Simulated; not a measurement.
# Nb, PBE: a self-consistent calculation at fixed positions

Program: an electronic-structure code (development build), plane waves with its own PAW datasets. The system is an isolated atom, molecule or cluster in a periodic box.

## Input

Lengths are in Å, energies in eV and positions fractional. Keys for the starting density, mixing and convergence are left out.

```yaml
crystal:
  lattice:
    - [10.482404, 0.0, 0.0]
    - [0.0, 8.733318, 0.0]
    - [0.0, 0.0, 9.039386]
  atoms:
    - { symbol: Nb, position: [0.810782, 0.326922, 0.67551] }
kpoints:
  mp_grid: { grid: [1, 1, 1], shift: [0.0, 0.0, 0.0] }
magnetization:
  spin_polarized: false
scf:
  occupations: { method: fermi_dirac }
  lower_state_search: "off"
hamiltonian:
  pseudopotentials: { kind: paw }
  xc: pbe
basis:
  ecutwfc: 420
```

## Result

- Free energy: -4543.3295 eV per cell, -4543.3295 eV per atom (its zero depends on the PAW datasets)
- Energy extrapolated to zero smearing: -4542.9791 eV per cell
- Valence electrons: 13
- k-points at the start of the run: 1
- Spin: not polarised

Electrons near each atom are the smooth valence density's integral over a sphere (radii in Å: Nb 1.40). The spheres may overlap, only waves up to 11 Å⁻¹ are summed, and the values aren't ionic charges.

| Atom | Electrons |
|---|---|
| Nb 1 | 10.81 |

Long-wave Fourier components of the smooth valence density, as its integral over the cell times exp(-iG·r), in electrons:

| h k l | d, Å | Re | Im |
|---|---|---|---|
| 1 0 0 | 10.482 | 4.51 | 11.2 |
| 0 0 1 | 9.039 | -5.33 | 10.5 |
| 0 1 0 | 8.733 | -5.45 | -10.4 |
| 1 0 1 | 6.846 | -11.0 | -0.95 |
| 1 0 -1 | 6.846 | 7.30 | -8.31 |
| 1 1 0 | 6.710 | 7.12 | -8.36 |
| 1 -1 0 | 6.710 | -10.9 | -1.11 |
| 0 1 1 | 6.281 | 10.7 | -0.16 |
| 0 1 -1 | 6.281 | -6.24 | 8.75 |
| 1 1 1 | 5.388 | 3.92 | 9.34 |
| 1 1 -1 | 5.388 | -9.85 | -2.38 |
| 1 -1 1 | 5.388 | 5.46 | -8.53 |
| 1 -1 -1 | 5.388 | 3.63 | 9.46 |
| 2 0 0 | 5.241 | -7.24 | 6.93 |

This state isn't known to be the ground state.
